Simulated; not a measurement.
# In2Na4F8, a composed functional: a self-consistent calculation at fixed positions

Program: an electronic-structure code (development build), plane waves with its own PAW datasets. The cell is a known structure type with other elements put in, at an estimated volume. It was generated, and needn't be a real material.

## Input

Lengths are in Å, energies in eV and positions fractional. Keys for the starting density, mixing and convergence are left out.

```yaml
crystal:
  lattice:
    - [3.53576, 0.0, 0.0]
    - [0.0, 10.08452, 0.0]
    - [-0.297466, 0.0, 5.975297]
  atoms:
    - { symbol: In, position: [0.0, 0.0, 0.0] }
    - { symbol: In, position: [0.0, 0.5, 0.5] }
    - { symbol: Na, position: [0.5128, 0.1826, 0.4272] }
    - { symbol: Na, position: [0.4872, 0.6826, 0.0728] }
    - { symbol: Na, position: [0.4872, 0.8174, 0.5728] }
    - { symbol: Na, position: [0.5128, 0.3174, 0.9272] }
    - { symbol: F, position: [0.5627, 0.4507, 0.2619] }
    - { symbol: F, position: [0.4373, 0.9507, 0.2381] }
    - { symbol: F, position: [0.4373, 0.5493, 0.7381] }
    - { symbol: F, position: [0.5627, 0.0493, 0.7619] }
    - { symbol: F, position: [0.0061, 0.1922, 0.1367] }
    - { symbol: F, position: [0.9939, 0.6922, 0.3633] }
    - { symbol: F, position: [0.9939, 0.8078, 0.8633] }
    - { symbol: F, position: [0.0061, 0.3078, 0.6367] }
kpoints:
  mp_grid: { grid: [5, 2, 3], shift: [0.0, 0.0, 0.0] }
magnetization:
  spin_polarized: false
scf:
  occupations: { method: gaussian, width: 0.0991 }
  lower_state_search: "off"
hamiltonian:
  pseudopotentials: { kind: paw }
  xc:
    exchange: { pbe: { weight: 1.0, kappa: 1.285, mu: 0.2235 } }
    correlation: lda
total_charge: 1
basis:
  ecutwfc: 420
```

## Result

- Free energy: -23905.1658 eV per cell, -1707.5118 eV per atom (its zero depends on the PAW datasets)
- Energy extrapolated to zero smearing: -23905.1570 eV per cell
- Valence electrons: 117
- k-points at the start of the run: 16
- Spin: not polarised

Electrons near each atom are the smooth valence density's integral over a sphere (radii in Å: In 1.40, Na 1.40, F 0.96). The spheres may overlap, only waves up to 11 Å⁻¹ are summed, and the values aren't ionic charges.

| Atom | Electrons |
|---|---|
| In 1 | 11.40 |
| In 2 | 11.40 |
| Na 3 | 8.20 |
| Na 4 | 8.20 |
| Na 5 | 8.20 |
| Na 6 | 8.20 |
| F 7 | 6.71 |
| F 8 | 6.71 |
| F 9 | 6.71 |
| F 10 | 6.71 |
| F 11 | 6.72 |
| F 12 | 6.72 |
| F 13 | 6.72 |
| F 14 | 6.72 |

Long-wave Fourier components of the smooth valence density, as its integral over the cell times exp(-iG·r), in electrons:

| h k l | d, Å | Re | Im |
|---|---|---|---|
| 0 1 1 | 5.141 | 16.9 | 0.00 |
| 0 1 -1 | 5.141 | 16.9 | 0.00 |
| 0 2 0 | 5.042 | 1.32 | 0.00 |
| 0 2 1 | 3.854 | -7.78 | 0.00 |
| 0 2 -1 | 3.854 | 7.78 | 0.00 |
| 1 0 0 | 3.531 | -9.45 | 0.00 |
| 1 1 0 | 3.333 | 3.94 | 0.00 |
| 1 -1 0 | 3.333 | -3.94 | 0.00 |
| 0 0 2 | 2.988 | 6.09 | 0.00 |
| 1 1 -1 | 2.971 | 36.3 | 0.00 |
| 1 -1 -1 | 2.971 | 36.3 | 0.00 |
| 0 3 1 | 2.930 | 25.7 | 0.00 |
| 0 3 -1 | 2.930 | 25.7 | 0.00 |
| 1 2 0 | 2.893 | -0.69 | 0.00 |

This state isn't known to be the ground state.
